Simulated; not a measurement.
# Rb2MoNaF6, PBE: a self-consistent calculation at fixed positions

Program: an electronic-structure code (development build), plane waves with its own PAW datasets. The cell is strained, with displaced atoms. It was generated, and needn't be a real material.

## Input

Lengths are in Å, energies in eV and positions fractional. Keys for the starting density, mixing and convergence are left out.

```yaml
crystal:
  lattice:
    - [-0.015818, 4.207805, 4.222503]
    - [4.472703, -0.226211, 4.432897]
    - [4.420542, 4.366037, -0.17405]
  atoms:
    - { symbol: Rb, position: [0.235973, 0.251074, 0.246939] }
    - { symbol: Rb, position: [0.751942, 0.712306, 0.768163] }
    - { symbol: Mo, position: [0.995704, 0.034971, 0.988979] }
    - { symbol: Na, position: [0.472252, 0.508626, 0.500563] }
    - { symbol: F, position: [0.75982, 0.237921, 0.210676] }
    - { symbol: F, position: [0.211666, 0.774265, 0.218718] }
    - { symbol: F, position: [0.228624, 0.752009, 0.788531] }
    - { symbol: F, position: [0.810257, 0.213419, 0.78199] }
    - { symbol: F, position: [0.209197, 0.238179, 0.785136] }
    - { symbol: F, position: [0.767648, 0.781077, 0.202362] }
kpoints:
  mp_grid: { grid: [4, 4, 4], shift: [0.0, 0.0, 0.5] }
magnetization:
  spin_polarized: false
scf:
  occupations: { method: fermi_dirac }
  lower_state_search: "off"
hamiltonian:
  pseudopotentials: { kind: paw }
  xc: pbe
basis:
  ecutwfc: 420
```

## Result

- Free energy: -17833.4007 eV per cell, -1783.3401 eV per atom (its zero depends on the PAW datasets)
- Energy extrapolated to zero smearing: -17833.2085 eV per cell
- Valence electrons: 83
- k-points at the start of the run: 32
- Spin: not polarised

Electrons near each atom are the smooth valence density's integral over a sphere (radii in Å: Rb 1.40, Mo 1.40, Na 1.40, F 0.96). The spheres may overlap, only waves up to 11 Å⁻¹ are summed, and the values aren't ionic charges.

| Atom | Electrons |
|---|---|
| Rb 1 | 7.46 |
| Rb 2 | 7.46 |
| Mo 3 | 13.97 |
| Na 4 | 8.24 |
| F 5 | 6.77 |
| F 6 | 6.74 |
| F 7 | 6.70 |
| F 8 | 6.88 |
| F 9 | 6.81 |
| F 10 | 6.70 |

Long-wave Fourier components of the smooth valence density, as its integral over the cell times exp(-iG·r), in electrons:

| h k l | d, Å | Re | Im |
|---|---|---|---|
| 0 1 0 | 5.294 | 6.26 | -1.93 |
| 0 0 1 | 5.213 | 13.3 | 0.78 |
| 1 0 0 | 4.966 | 11.4 | -1.16 |
| 1 1 1 | 4.942 | 10.4 | -2.09 |
| 0 1 1 | 4.454 | 18.7 | -3.02 |
| 1 1 0 | 4.402 | 18.8 | -2.55 |
| 1 0 1 | 4.387 | 19.8 | 5.05 |
| 0 1 -1 | 3.252 | 13.9 | -0.28 |
| 1 -1 0 | 3.149 | 13.3 | 5.36 |
| 1 2 1 | 3.142 | 12.0 | -1.33 |
| 1 0 -1 | 3.120 | 13.7 | 0.17 |
| 1 1 2 | 3.103 | 14.3 | 1.43 |
| 2 1 1 | 2.981 | 13.5 | 3.08 |
| 1 2 0 | 2.732 | -2.53 | -2.67 |

This state isn't known to be the ground state.
